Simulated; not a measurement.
# W2Mg2Ga2, r2SCAN with spin-orbit coupling: a self-consistent calculation at fixed positions

Program: an electronic-structure code (development build), plane waves with its own PAW datasets. The cell is a known structure type with other elements put in, at an estimated volume. It was generated, and needn't be a real material.

## Input

Lengths are in Å, energies in eV and positions fractional. Keys for the starting density, mixing and convergence are left out.

```yaml
crystal:
  lattice:
    - [3.500957, 0.0, 0.0]
    - [1.750478, -7.603067, 0.0]
    - [0.0, 0.0, -3.392044]
  atoms:
    - { symbol: W, position: [0.91002, 0.17996, 0.75] }
    - { symbol: W, position: [0.08998, 0.82004, 0.25] }
    - { symbol: Mg, position: [0.30058, 0.39884, 0.25] }
    - { symbol: Mg, position: [0.69942, 0.60116, 0.75] }
    - { symbol: Ga, position: [0.4645, 0.071, 0.25] }
    - { symbol: Ga, position: [0.5355, 0.929, 0.75] }
kpoints:
  mp_grid: { grid: [5, 3, 5], shift: [0.0, 0.5, 0.5] }
magnetization:
  noncollinear: true
  spin_orbit: true
scf:
  occupations: { method: fermi_dirac }
hamiltonian:
  pseudopotentials: { kind: paw_fr }
  xc: r2scan
basis:
  ecutwfc: 500
```

## Result

- Free energy: -32169.4379 eV per cell, -5361.5730 eV per atom (its zero depends on the PAW datasets)
- Energy extrapolated to zero smearing: -32169.3756 eV per cell
- Valence electrons: 74
- k-points at the start of the run: 24
- Spin: spinor wavefunctions, with every site's spin moment under 0.01 μB

Electrons near each atom are the smooth valence density's integral over a sphere (radii in Å: W 1.40, Mg 1.40, Ga 1.40). The spheres may overlap, only waves up to 11 Å⁻¹ are summed, and the values aren't ionic charges.

| Atom | Electrons |
|---|---|
| W 1 | 12.59 |
| W 2 | 12.59 |
| Mg 3 | 9.18 |
| Mg 4 | 9.18 |
| Ga 5 | 13.64 |
| Ga 6 | 13.64 |

Long-wave Fourier components of the smooth valence density, as its integral over the cell times exp(-iG·r), in electrons:

| h k l | d, Å | Re | Im |
|---|---|---|---|
| 0 1 0 | 7.603 | 17.6 | 0.00 |
| 0 2 0 | 3.801 | 5.61 | 0.00 |
| 1 0 0 | 3.412 | -9.47 | 0.00 |
| 1 1 0 | 3.412 | -9.47 | 0.00 |
| 0 1 1 | 3.098 | -2.84 | 0.00 |
| 0 1 -1 | 3.098 | 2.84 | 0.00 |
| 1 2 0 | 2.881 | -4.32 | 0.00 |
| 1 -1 0 | 2.881 | -4.32 | 0.00 |
| 0 3 0 | 2.534 | -3.07 | 0.00 |
| 0 2 1 | 2.531 | 8.75 | 0.00 |
| 0 2 -1 | 2.531 | -8.75 | 0.00 |
| 1 0 1 | 2.405 | -21.4 | 0.00 |
| 1 0 -1 | 2.405 | 21.4 | 0.00 |
| 1 1 1 | 2.405 | 21.4 | 0.00 |

This state isn't known to be the ground state.
